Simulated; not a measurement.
# O6Sr2ReDy, a composed functional: a self-consistent calculation at fixed positions

Program: an electronic-structure code (development build), plane waves with its own PAW datasets. The cell is disordered. It was generated, and needn't be a real material.

## Input

Lengths are in Å, energies in eV and positions fractional. Keys for the starting density, mixing and convergence are left out.

```yaml
crystal:
  lattice:
    - [4.988402, 0.113525, 0.422623]
    - [-0.186549, 5.526546, -1.056592]
    - [-0.44792, -1.105083, 5.760005]
  atoms:
    - { symbol: O, position: [0.128324, 0.210817, 0.015134] }
    - { symbol: O, position: [0.703337, 0.642723, 0.77927] }
    - { symbol: O, position: [0.394665, 0.465255, 0.023554] }
    - { symbol: O, position: [0.7457, 0.339598, 0.45192] }
    - { symbol: O, position: [0.799017, 0.170869, 0.933216] }
    - { symbol: O, position: [0.464209, 0.6367, 0.325967] }
    - { symbol: Sr, position: [0.207252, 0.448804, 0.621902] }
    - { symbol: Sr, position: [0.955156, 0.647352, 0.210355] }
    - { symbol: Re, position: [0.305789, 0.965769, 0.65659] }
    - { symbol: Dy, position: [0.472101, 0.991599, 0.155207] }
kpoints:
  mp_grid: { grid: [4, 4, 4], shift: [0.5, 0.5, 0.0] }
magnetization:
  spin_polarized: false
scf:
  occupations: { method: fermi_dirac }
  lower_state_search: "off"
hamiltonian:
  pseudopotentials: { kind: paw }
  xc: { exchange: b88, correlation: pbe }
basis:
  ecutwfc: 420
```

## Result

- Free energy: -32053.7105 eV per cell, -3205.3711 eV per atom (its zero depends on the PAW datasets)
- Energy extrapolated to zero smearing: -32053.2271 eV per cell
- Valence electrons: 91
- k-points at the start of the run: 32
- Spin: not polarised

Electrons near each atom are the smooth valence density's integral over a sphere (radii in Å: O 0.95, Sr 1.40, Re 1.40, Dy 1.40). The spheres may overlap, only waves up to 11 Å⁻¹ are summed, and the values aren't ionic charges.

| Atom | Electrons |
|---|---|
| O 1 | 5.50 |
| O 2 | 5.36 |
| O 3 | 5.45 |
| O 4 | 5.42 |
| O 5 | 5.39 |
| O 6 | 5.52 |
| Sr 7 | 8.23 |
| Sr 8 | 8.13 |
| Re 9 | 13.35 |
| Dy 10 | 17.91 |

Long-wave Fourier components of the smooth valence density, as its integral over the cell times exp(-iG·r), in electrons:

| h k l | d, Å | Re | Im |
|---|---|---|---|
| 0 0 1 | 5.475 | 8.04 | -5.79 |
| 0 1 0 | 5.238 | 5.59 | -0.54 |
| 1 0 0 | 5.006 | -17.4 | -11.3 |
| 0 1 -1 | 4.751 | 3.84 | -3.06 |
| 1 0 -1 | 3.708 | -7.17 | -5.61 |
| 1 0 1 | 3.680 | 1.19 | 11.0 |
| 1 -1 0 | 3.670 | -13.4 | -2.05 |
| 1 1 0 | 3.570 | -11.8 | -13.6 |
| 1 -1 1 | 3.478 | 3.57 | 16.8 |
| 1 1 -1 | 3.415 | -12.6 | -2.28 |
| 0 1 1 | 3.239 | 10.5 | -6.89 |
| 0 1 -2 | 2.900 | -6.99 | -4.59 |
| 0 2 -1 | 2.793 | 4.53 | -7.86 |
| 1 -1 -1 | 2.747 | 2.15 | -3.65 |

This state isn't known to be the ground state.
